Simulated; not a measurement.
# In3Hg3, PBE: a self-consistent calculation at fixed positions

Program: an electronic-structure code (development build), plane waves with its own PAW datasets. The cell is a slab in vacuum. It was generated, and needn't be a real material.

## Input

Lengths are in Å, energies in eV and positions fractional. Keys for the starting density, mixing and convergence are left out.

```yaml
crystal:
  lattice:
    - [3.70107, 0.0, 0.0]
    - [1.926751, 3.215989, 0.0]
    - [0.0, 0.0, 23.006024]
  atoms:
    - { symbol: In, position: [0.338994, 0.523437, 0.062966] }
    - { symbol: In, position: [0.195776, 0.978986, 0.222939] }
    - { symbol: In, position: [0.660335, 0.549658, 0.423714] }
    - { symbol: Hg, position: [0.755099, 0.746864, 0.145484] }
    - { symbol: Hg, position: [0.381161, 0.44015, 0.342333] }
    - { symbol: Hg, position: [0.164439, 0.909882, 0.528463] }
kpoints:
  mp_grid: { grid: [6, 6, 1], shift: [0.5, 0.5, 0.0] }
magnetization:
  spin_polarized: false
scf:
  occupations: { method: fermi_dirac }
  lower_state_search: "off"
hamiltonian:
  pseudopotentials: { kind: paw }
  xc: pbe
basis:
  ecutwfc: 420
```

## Result

- Free energy: -58230.9868 eV per cell, -9705.1645 eV per atom (its zero depends on the PAW datasets)
- Energy extrapolated to zero smearing: -58230.9511 eV per cell
- Valence electrons: 99
- k-points at the start of the run: 18
- Spin: not polarised

Electrons near each atom are the smooth valence density's integral over a sphere (radii in Å: In 1.40, Hg 1.40). The spheres may overlap, only waves up to 11 Å⁻¹ are summed, and the values aren't ionic charges.

| Atom | Electrons |
|---|---|
| In 1 | 11.41 |
| In 2 | 11.48 |
| In 3 | 11.66 |
| Hg 4 | 18.82 |
| Hg 5 | 18.76 |
| Hg 6 | 18.49 |

Long-wave Fourier components of the smooth valence density, as its integral over the cell times exp(-iG·r), in electrons:

| h k l | d, Å | Re | Im |
|---|---|---|---|
| 0 0 1 | 23.006 | -15.6 | -52.3 |
| 0 0 2 | 11.503 | 9.61 | -10.5 |
| 0 0 3 | 7.669 | -17.5 | -13.1 |
| 0 0 4 | 5.752 | -9.17 | -9.37 |
| 0 0 5 | 4.601 | -5.39 | 21.7 |
| 0 0 6 | 3.834 | 11.4 | -19.0 |
| 0 0 7 | 3.287 | -8.80 | 4.90 |
| 1 1 0 | 3.241 | 15.2 | -2.69 |
| 0 1 0 | 3.216 | -8.96 | 20.1 |
| 1 1 1 | 3.209 | -16.3 | 11.9 |
| 1 1 -1 | 3.209 | -22.0 | 9.41 |
| 0 1 1 | 3.185 | 4.14 | 13.9 |
| 0 1 -1 | 3.185 | -11.3 | -8.32 |
| 1 0 0 | 3.175 | -8.26 | -14.5 |

This state isn't known to be the ground state.
